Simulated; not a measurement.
# As4S8Na4, a composed functional: a self-consistent calculation at fixed positions

Program: an electronic-structure code (development build), plane waves with its own PAW datasets. The cell matches entry 8103561 of the Crystallography Open Database, at 0.997 times its volume per atom.

## Input

Lengths are in Å, energies in eV and positions fractional. Keys for the starting density, mixing and convergence are left out.

```yaml
crystal:
  lattice:
    - [5.860658, 0.0, 0.0]
    - [0.0, 11.29278, 0.0]
    - [-0.287169, 0.0, 5.57257]
  atoms:
    - { symbol: As, position: [0.4612, 0.141, 0.7786] }
    - { symbol: As, position: [0.5388, 0.641, 0.7214] }
    - { symbol: As, position: [0.5388, 0.859, 0.2214] }
    - { symbol: As, position: [0.4612, 0.359, 0.2786] }
    - { symbol: S, position: [0.5235, 0.1604, 0.3693] }
    - { symbol: S, position: [0.4765, 0.6604, 0.1307] }
    - { symbol: S, position: [0.4765, 0.8396, 0.6307] }
    - { symbol: S, position: [0.5235, 0.3396, 0.8693] }
    - { symbol: Na, position: [0.0094, 0.1249, 0.269] }
    - { symbol: Na, position: [0.9906, 0.6249, 0.231] }
    - { symbol: Na, position: [0.9906, 0.8751, 0.731] }
    - { symbol: Na, position: [0.0094, 0.3751, 0.769] }
    - { symbol: S, position: [0.0906, 0.3756, 0.275] }
    - { symbol: S, position: [0.9094, 0.8756, 0.225] }
    - { symbol: S, position: [0.9094, 0.6244, 0.725] }
    - { symbol: S, position: [0.0906, 0.1244, 0.775] }
kpoints:
  mp_grid: { grid: [3, 2, 3], shift: [0.0, 0.5, 0.0] }
magnetization:
  spin_polarized: false
scf:
  occupations: { method: fermi_dirac }
  lower_state_search: "off"
hamiltonian:
  pseudopotentials: { kind: paw }
  xc: { exchange: { rpbe: 0.62, rpw86: 0.38 }, correlation: pbesol }
basis:
  ecutwfc: 420
```

## Result

- Free energy: -32794.8951 eV per cell, -2049.6809 eV per atom (its zero depends on the PAW datasets)
- Energy extrapolated to zero smearing: -32794.8950 eV per cell
- Valence electrons: 144
- k-points at the start of the run: 5
- Spin: not polarised

Electrons near each atom are the smooth valence density's integral over a sphere (radii in Å: As 1.40, S 1.32, Na 1.40). The spheres may overlap, only waves up to 11 Å⁻¹ are summed, and the values aren't ionic charges.

| Atom | Electrons |
|---|---|
| As 1 | 14.11 |
| As 2 | 14.11 |
| As 3 | 14.11 |
| As 4 | 14.11 |
| S 5 | 5.36 |
| S 6 | 5.36 |
| S 7 | 5.36 |
| S 8 | 5.36 |
| Na 9 | 8.27 |
| Na 10 | 8.27 |
| Na 11 | 8.27 |
| Na 12 | 8.27 |
| S 13 | 5.41 |
| S 14 | 5.41 |
| S 15 | 5.41 |
| S 16 | 5.41 |

Long-wave Fourier components of the smooth valence density, as the integral over the cell of the density times exp(-iG·r), in electrons:

| h k l | d, Å | Re | Im |
|---|---|---|---|
| 1 0 0 | 5.853 | -21.3 | 0.00 |
| 0 2 0 | 5.646 | -18.4 | 0.00 |
| 1 1 0 | 5.196 | -15.6 | 0.00 |
| 1 -1 0 | 5.196 | 15.6 | 0.00 |
| 0 1 1 | 4.997 | -1.34 | 0.00 |
| 0 1 -1 | 4.997 | -1.34 | 0.00 |
| 1 2 0 | 4.064 | 15.6 | 0.00 |
| 1 -2 0 | 4.064 | 15.6 | 0.00 |
| 0 2 1 | 3.966 | 20.5 | 0.00 |
| 0 2 -1 | 3.966 | -20.5 | 0.00 |
| 1 1 -1 | 3.890 | -13.1 | 0.00 |
| 1 -1 -1 | 3.890 | -13.1 | 0.00 |
| 1 1 1 | 3.717 | 10.7 | 0.00 |
| 1 -1 1 | 3.717 | 10.7 | 0.00 |

This state isn't known to be the ground state.
